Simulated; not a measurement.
# H8Pt2N4, a composed functional: a self-consistent calculation at fixed positions

Program: an electronic-structure code (development build), plane waves with its own PAW datasets. The cell is a known structure type with other elements put in, at an estimated volume. It was generated, and needn't be a real material.

## Input

Lengths are in Å, energies in eV and positions fractional. Keys for the starting density, mixing and convergence are left out.

```yaml
crystal:
  lattice:
    - [3.247572, 3.899323, 0.0]
    - [3.247572, -3.899323, 0.0]
    - [0.0, 0.0, -4.472342]
  atoms:
    - { symbol: H, position: [0.277, 0.723, 0.515] }
    - { symbol: H, position: [0.723, 0.277, 0.015] }
    - { symbol: H, position: [0.723, 0.277, 0.485] }
    - { symbol: H, position: [0.277, 0.723, 0.985] }
    - { symbol: Pt, position: [0.135, 0.865, 0.75] }
    - { symbol: Pt, position: [0.865, 0.135, 0.25] }
    - { symbol: H, position: [0.8779, 0.6541, 0.75] }
    - { symbol: H, position: [0.1221, 0.3459, 0.25] }
    - { symbol: H, position: [0.6541, 0.8779, 0.25] }
    - { symbol: H, position: [0.3459, 0.1221, 0.75] }
    - { symbol: "N", position: [0.649, 0.931, 0.75] }
    - { symbol: "N", position: [0.351, 0.069, 0.25] }
    - { symbol: "N", position: [0.931, 0.649, 0.25] }
    - { symbol: "N", position: [0.069, 0.351, 0.75] }
kpoints:
  mp_grid: { grid: [4, 4, 4], shift: [0.5, 0.5, 0.0] }
magnetization:
  spin_polarized: false
scf:
  occupations: { method: methfessel_paxton, width: 0.287 }
  lower_state_search: "off"
hamiltonian:
  pseudopotentials: { kind: paw }
  xc:
    exchange: { pbe: { weight: 1.0, kappa: 0.788, mu: 0.2658 } }
    correlation: pbesol
basis:
  ecutwfc: 420
```

## Result

- Free energy: -26873.5926 eV per cell, -1919.5423 eV per atom (its zero depends on the PAW datasets)
- Energy extrapolated to zero smearing: -26873.5885 eV per cell
- Valence electrons: 64
- k-points at the start of the run: 18
- Spin: not polarised

Electrons near each atom are the smooth valence density's integral over a sphere (radii in Å: H 0.66, Pt 1.40, N 1.02). The spheres may overlap, only waves up to 11 Å⁻¹ are summed, and the values aren't ionic charges.

| Atom | Electrons |
|---|---|
| H 1 | 0.69 |
| H 2 | 0.69 |
| H 3 | 0.69 |
| H 4 | 0.69 |
| Pt 5 | 17.54 |
| Pt 6 | 17.54 |
| H 7 | 0.69 |
| H 8 | 0.69 |
| H 9 | 0.69 |
| H 10 | 0.69 |
| N 11 | 4.31 |
| N 12 | 4.31 |
| N 13 | 4.31 |
| N 14 | 4.31 |

Long-wave Fourier components of the smooth valence density, as its integral over the cell times exp(-iG·r), in electrons:

| h k l | d, Å | Re | Im |
|---|---|---|---|
| 0 1 0 | 4.991 | 21.7 | 0.00 |
| 1 0 0 | 4.991 | 21.7 | 0.00 |
| 1 -1 0 | 3.899 | -8.77 | 0.00 |
| 0 1 1 | 3.331 | -15.4 | 0.00 |
| 0 1 -1 | 3.331 | 15.4 | 0.00 |
| 1 0 1 | 3.331 | 15.4 | 0.00 |
| 1 0 -1 | 3.331 | -15.4 | 0.00 |
| 1 1 0 | 3.248 | 10.7 | 0.00 |
| 1 -1 1 | 2.939 | 10.6 | 0.00 |
| 1 -1 -1 | 2.939 | -10.6 | 0.00 |
| 0 2 0 | 2.495 | -2.92 | 0.00 |
| 2 0 0 | 2.495 | -2.92 | 0.00 |
| 1 -2 0 | 2.413 | -15.9 | 0.00 |
| 2 -1 0 | 2.413 | -15.9 | 0.00 |

This state isn't known to be the ground state.
